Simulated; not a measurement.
# La2Ge4B2Li, a composed functional: a self-consistent calculation at fixed positions

Program: an electronic-structure code (development build), plane waves with its own PAW datasets. The cell is a known structure type with other elements put in, at an estimated volume, with no exact symmetry. It was generated, and needn't be a real material.

## Input

Lengths are in Å, energies in eV and positions fractional. Keys for the starting density, mixing and convergence are left out.

```yaml
crystal:
  lattice:
    - [4.16862213, 0.00186687, -0.03429158]
    - [2.07956857, -10.58472376, -0.04776839]
    - [0.0361464, -0.01270557, -4.25297577]
  atoms:
    - { symbol: La, position: [0.168695, 0.66589, 0.00292] }
    - { symbol: La, position: [0.852845, 0.333026, 0.008404] }
    - { symbol: Ge, position: [0.045198, 0.900968, 0.459701] }
    - { symbol: Ge, position: [0.942978, 0.108518, 0.509605] }
    - { symbol: Ge, position: [0.419024, 0.114216, 0.988414] }
    - { symbol: Ge, position: [0.607723, 0.898109, 0.990685] }
    - { symbol: B, position: [0.265523, 0.424774, 0.516153] }
    - { symbol: B, position: [0.711721, 0.580873, 0.534354] }
    - { symbol: Li, position: [0.999867, 0.000277, 0.998664] }
kpoints:
  mp_grid: { grid: [5, 2, 4], shift: [0.0, 0.5, 0.5] }
magnetization:
  spin_polarized: false
scf:
  occupations: { method: methfessel_paxton, width: 0.0112 }
  lower_state_search: "off"
hamiltonian:
  pseudopotentials: { kind: paw }
  xc: { exchange: pbe, correlation: vwn5 }
basis:
  ecutwfc: 420
```

## Result

- Free energy: -30478.8241 eV per cell, -3386.5360 eV per atom (its zero depends on the PAW datasets)
- Energy extrapolated to zero smearing: -30478.8240 eV per cell
- Valence electrons: 87
- k-points at the start of the run: 20
- Spin: not polarised

Electrons near each atom are the smooth valence density's integral over a sphere (radii in Å: La 1.40, Ge 1.40, B 1.15, Li 1.40). The spheres may overlap, only waves up to 11 Å⁻¹ are summed, and the values aren't ionic charges.

| Atom | Electrons |
|---|---|
| La 1 | 8.18 |
| La 2 | 8.20 |
| Ge 3 | 13.20 |
| Ge 4 | 13.17 |
| Ge 5 | 13.11 |
| Ge 6 | 13.13 |
| B 7 | 2.23 |
| B 8 | 2.23 |
| Li 9 | 4.00 |

Long-wave Fourier components of the smooth valence density, as its integral over the cell times exp(-iG·r), in electrons:

| h k l | d, Å | Re | Im |
|---|---|---|---|
| 0 1 0 | 10.585 | 30.2 | -1.41 |
| 0 2 0 | 5.293 | 9.03 | -0.92 |
| 0 0 1 | 4.253 | 11.2 | -0.44 |
| 1 0 0 | 4.090 | 11.0 | 1.86 |
| 1 1 0 | 4.089 | 5.50 | 2.46 |
| 0 1 1 | 3.954 | 1.54 | -0.97 |
| 0 1 -1 | 3.938 | -2.22 | 0.92 |
| 1 -1 0 | 3.590 | -0.31 | 2.07 |
| 1 2 0 | 3.587 | -8.93 | 2.93 |
| 0 3 0 | 3.529 | -5.52 | 1.95 |
| 0 2 1 | 3.325 | -1.81 | 0.32 |
| 0 2 -1 | 3.305 | -8.82 | 0.24 |
| 1 1 1 | 2.974 | -30.0 | -1.11 |
| 1 -2 0 | 2.972 | 9.10 | -0.67 |

This state isn't known to be the ground state.
